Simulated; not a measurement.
# CrS, PBE: a self-consistent calculation at fixed positions

Program: an electronic-structure code (development build), plane waves with its own PAW datasets. The cell is a known structure type with other elements put in, at an estimated volume. It was generated, and needn't be a real material.

## Input

Lengths are in Å, energies in eV and positions fractional. Keys for the starting density, mixing and convergence are left out.

```yaml
crystal:
  lattice:
    - [0.0, 2.64184214, 2.64184214]
    - [2.64184214, 0.0, 2.64184214]
    - [2.64184214, 2.64184214, 0.0]
  atoms:
    - { symbol: Cr, position: [0.0, 0.0, 0.0], spin: 4.0 }
    - { symbol: S, position: [0.5, 0.5, 0.5] }
kpoints:
  mp_grid: { grid: [6, 6, 6], shift: [0.0, 0.0, 0.0] }
magnetization:
  spin_polarized: true
scf:
  occupations: { method: fermi_dirac }
hamiltonian:
  pseudopotentials: { kind: paw }
  xc: pbe
basis:
  ecutwfc: 420
```

## Result

- Free energy: -4280.5458 eV per cell, -2140.2729 eV per atom (its zero depends on the PAW datasets)
- Energy extrapolated to zero smearing: -4280.5273 eV per cell
- Valence electrons: 20
- k-points at the start of the run: 16
- Spin: collinear
- Total spin moment of the cell: about 4.0 μB

Electrons near each atom are the smooth valence density's integral over a sphere (radii in Å: Cr 1.40, S 1.32). The spheres may overlap, only waves up to 11 Å⁻¹ are summed, and the values aren't ionic charges. The spin moments are the program's own, from other spheres that don't overlap.

| Atom | Electrons | Spin moment, μB |
|---|---|---|
| Cr 1 | 12.90 | 3.59 |
| S 2 | 5.36 | -0.05 |

Long-wave Fourier components of the smooth valence density, as the integral over the cell of the density times exp(-iG·r), in electrons:

| h k l | d, Å | Re | Im |
|---|---|---|---|
| 0 0 1 | 3.050 | 6.75 | 0.00 |
| 0 1 0 | 3.050 | 6.75 | 0.00 |
| 1 0 0 | 3.050 | 6.75 | 0.00 |
| 1 1 1 | 3.050 | 6.75 | 0.00 |
| 0 1 1 | 2.642 | 10.6 | 0.00 |
| 1 0 1 | 2.642 | 10.6 | 0.00 |
| 1 1 0 | 2.642 | 10.6 | 0.00 |
| 0 1 -1 | 1.868 | 6.76 | 0.00 |
| 1 0 -1 | 1.868 | 6.76 | 0.00 |
| 1 1 2 | 1.868 | 6.76 | 0.00 |
| 1 2 1 | 1.868 | 6.76 | 0.00 |
| 1 -1 0 | 1.868 | 6.76 | 0.00 |
| 2 1 1 | 1.868 | 6.76 | 0.00 |
| 0 1 2 | 1.593 | 4.96 | 0.00 |

This state isn't known to be the ground state.
